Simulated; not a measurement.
# CaCuO2, a composed functional: a self-consistent calculation at fixed positions

Program: an electronic-structure code (development build), plane waves with its own PAW datasets. The cell matches entry 1525980 of the Crystallography Open Database, at 1.034 times its volume per atom.

## Input

Lengths are in Å, energies in eV and positions fractional. Keys for the starting density, mixing and convergence are left out.

```yaml
crystal:
  lattice:
    - [3.94040985, 0.0, 0.0]
    - [0.0, 3.94040985, 0.0]
    - [0.0, 0.0, 3.24676829]
  atoms:
    - { symbol: Ca, position: [0.5, 0.5, 0.5] }
    - { symbol: Cu, position: [0.0, 0.0, 0.0], spin: 1.0 }
    - { symbol: O, position: [0.0, 0.5, 0.0] }
    - { symbol: O, position: [0.5, 0.0, 0.0] }
kpoints:
  mp_grid: { grid: [5, 5, 6], shift: [0, 0, 0] }
magnetization:
  spin_polarized: true
scf:
  occupations: { method: gaussian, width: 0.0242 }
hamiltonian:
  pseudopotentials: { kind: paw }
  xc:
    exchange: pbe
    correlation: pbe
    exx: { coeff: 0.49, omega: 0.223 }
basis:
  ecutwfc: 420
```

## Result

- Free energy: -9578.5023 eV per cell, -2394.6256 eV per atom (its zero depends on the PAW datasets)
- Energy extrapolated to zero smearing: -9578.5023 eV per cell
- Valence electrons: 41
- k-points at the start of the run: 24
- Spin: collinear
- Total spin moment of the cell: about 1.0 μB

Electrons near each atom are the smooth valence density's integral over a sphere (radii in Å: Ca 1.40, Cu 1.40, O 0.95). The spheres may overlap, only waves up to 11 Å⁻¹ are summed, and the values aren't ionic charges. The spin moments are the program's own, from other spheres that don't overlap.

| Atom | Electrons | Spin moment, μB |
|---|---|---|
| Ca 1 | 8.42 | 0.00 |
| Cu 2 | 18.88 | 0.84 |
| O 3 | 5.76 | 0.10 |
| O 4 | 5.76 | 0.10 |

Long-wave Fourier components of the smooth valence density, as its integral over the cell times exp(-iG·r), in electrons:

| h k l | d, Å | Re | Im |
|---|---|---|---|
| 0 1 0 | 3.940 | 9.01 | 0.00 |
| 1 0 0 | 3.940 | 9.01 | 0.00 |
| 0 0 1 | 3.247 | 18.6 | 0.00 |
| 1 1 0 | 2.786 | 10.4 | 0.00 |
| 1 -1 0 | 2.786 | 10.4 | 0.00 |
| 0 1 1 | 2.506 | 17.9 | 0.00 |
| 0 1 -1 | 2.506 | 17.9 | 0.00 |
| 1 0 1 | 2.506 | 17.9 | 0.00 |
| 1 0 -1 | 2.506 | 17.9 | 0.00 |
| 1 1 1 | 2.114 | 1.47 | 0.00 |
| 1 1 -1 | 2.114 | 1.47 | 0.00 |
| 1 -1 1 | 2.114 | 1.47 | 0.00 |
| 1 -1 -1 | 2.114 | 1.47 | 0.00 |
| 0 2 0 | 1.970 | 20.7 | 0.00 |

This state isn't known to be the ground state.
